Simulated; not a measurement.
# PdCu3N, PBE with spin-orbit coupling: a self-consistent calculation at fixed positions

Program: an electronic-structure code (development build), plane waves with its own PAW datasets. The cell is a known structure type with other elements put in, at an estimated volume. It was generated, and needn't be a real material.

## Input

Lengths are in Å, energies in eV and positions fractional. Keys for the starting density, mixing and convergence are left out.

```yaml
crystal:
  lattice:
    - [3.970655, 0.0, 0.0]
    - [0.0, 3.970655, 0.0]
    - [0.0, 0.0, 3.970655]
  atoms:
    - { symbol: Pd, position: [0.0, 0.0, 0.0] }
    - { symbol: Cu, position: [0.0, 0.5, 0.5] }
    - { symbol: Cu, position: [0.5, 0.0, 0.5] }
    - { symbol: Cu, position: [0.5, 0.5, 0.0] }
    - { symbol: "N", position: [0.5, 0.5, 0.5] }
kpoints:
  mp_grid: { grid: [5, 5, 5], shift: [0.0, 0.0, 0.0] }
magnetization:
  noncollinear: true
  spin_orbit: true
scf:
  occupations: { method: fermi_dirac }
hamiltonian:
  pseudopotentials: { kind: paw_fr }
  xc: pbe
basis:
  ecutwfc: 420
```

## Result

- Free energy: -27234.8346 eV per cell, -5446.9669 eV per atom (its zero depends on the PAW datasets)
- Energy extrapolated to zero smearing: -27234.8259 eV per cell
- Valence electrons: 80
- k-points at the start of the run: 10
- Spin: spinor wavefunctions, with every site's spin moment under 0.01 μB

Electrons near each atom are the smooth valence density's integral over a sphere (radii in Å: Pd 1.40, Cu 1.40, N 1.02). The spheres may overlap, only waves up to 11 Å⁻¹ are summed, and the values aren't ionic charges.

| Atom | Electrons |
|---|---|
| Pd 1 | 17.21 |
| Cu 2 | 18.73 |
| Cu 3 | 18.73 |
| Cu 4 | 18.73 |
| N 5 | 4.87 |

Long-wave Fourier components of the smooth valence density, as its integral over the cell times exp(-iG·r), in electrons:

| h k l | d, Å | Re | Im |
|---|---|---|---|
| 0 0 1 | 3.971 | -6.11 | 0.00 |
| 0 1 0 | 3.971 | -6.11 | 0.00 |
| 1 0 0 | 3.971 | -6.11 | 0.00 |
| 0 1 1 | 2.808 | 0.10 | 0.00 |
| 0 1 -1 | 2.808 | 0.10 | 0.00 |
| 1 0 1 | 2.808 | 0.10 | 0.00 |
| 1 0 -1 | 2.808 | 0.10 | 0.00 |
| 1 1 0 | 2.808 | 0.10 | 0.00 |
| 1 -1 0 | 2.808 | 0.10 | 0.00 |
| 1 1 1 | 2.292 | 44.0 | 0.00 |
| 1 1 -1 | 2.292 | 44.0 | 0.00 |
| 1 -1 1 | 2.292 | 44.0 | 0.00 |
| 1 -1 -1 | 2.292 | 44.0 | 0.00 |
| 0 0 2 | 1.985 | 43.2 | 0.00 |

This state isn't known to be the ground state.
